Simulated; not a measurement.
# PtTe6Ca, a composed functional: a self-consistent calculation at fixed positions

Program: an electronic-structure code (development build), plane waves with its own PAW datasets. The cell is a known structure type with other elements put in, at an estimated volume. It was generated, and needn't be a real material.

## Input

Lengths are in Å, energies in eV and positions fractional. Keys for the starting density, mixing and convergence are left out.

```yaml
crystal:
  lattice:
    - [6.925527, 0.0, 0.0]
    - [-3.462764, 5.997691, 0.0]
    - [-3.462764, 1.99923, 6.51141]
  atoms:
    - { symbol: Pt, position: [0.0, 0.0, 0.0] }
    - { symbol: Te, position: [0.245, 0.095, 0.79] }
    - { symbol: Te, position: [0.905, 0.36, 0.79] }
    - { symbol: Te, position: [0.64, 0.755, 0.79] }
    - { symbol: Te, position: [0.755, 0.905, 0.21] }
    - { symbol: Te, position: [0.095, 0.64, 0.21] }
    - { symbol: Te, position: [0.36, 0.245, 0.21] }
    - { symbol: Ca, position: [0.5, 0.5, 0.5] }
kpoints:
  mp_grid: { grid: [3, 3, 3], shift: [0.0, 0.0, 0.0] }
magnetization:
  spin_polarized: false
scf:
  occupations: { method: fermi_dirac }
  lower_state_search: "off"
hamiltonian:
  pseudopotentials: { kind: paw }
  xc: { exchange: rpbe, correlation: lda }
basis:
  ecutwfc: 420
```

## Result

- Free energy: -56758.5053 eV per cell, -7094.8132 eV per atom (its zero depends on the PAW datasets)
- Energy extrapolated to zero smearing: -56758.3410 eV per cell
- Valence electrons: 124
- k-points at the start of the run: 6
- Spin: not polarised

Electrons near each atom are the smooth valence density's integral over a sphere (radii in Å: Pt 1.40, Te 1.40, Ca 1.40). The spheres may overlap, only waves up to 11 Å⁻¹ are summed, and the values aren't ionic charges.

| Atom | Electrons |
|---|---|
| Pt 1 | 17.63 |
| Te 2 | 14.14 |
| Te 3 | 14.14 |
| Te 4 | 14.14 |
| Te 5 | 14.14 |
| Te 6 | 14.14 |
| Te 7 | 14.14 |
| Ca 8 | 8.59 |

Long-wave Fourier components of the smooth valence density, as its integral over the cell times exp(-iG·r), in electrons:

| h k l | d, Å | Re | Im |
|---|---|---|---|
| 0 0 1 | 6.511 | 28.4 | 0.00 |
| 1 0 0 | 5.734 | 13.3 | 0.00 |
| 0 1 0 | 5.734 | 13.3 | 0.00 |
| 1 -1 -1 | 5.734 | 13.3 | 0.00 |
| 1 0 -1 | 5.111 | 32.3 | 0.00 |
| 0 1 1 | 5.111 | 32.3 | 0.00 |
| 1 -1 0 | 5.111 | 32.3 | 0.00 |
| 0 1 -1 | 3.787 | 13.5 | 0.00 |
| 1 0 1 | 3.787 | 13.5 | 0.00 |
| 1 -1 -2 | 3.787 | 13.5 | 0.00 |
| 1 1 0 | 3.463 | -11.3 | 0.00 |
| 2 -1 -1 | 3.463 | -11.3 | 0.00 |
| 1 -2 -1 | 3.463 | -11.3 | 0.00 |
| 1 -1 1 | 3.274 | 5.02 | 0.00 |

This state isn't known to be the ground state.
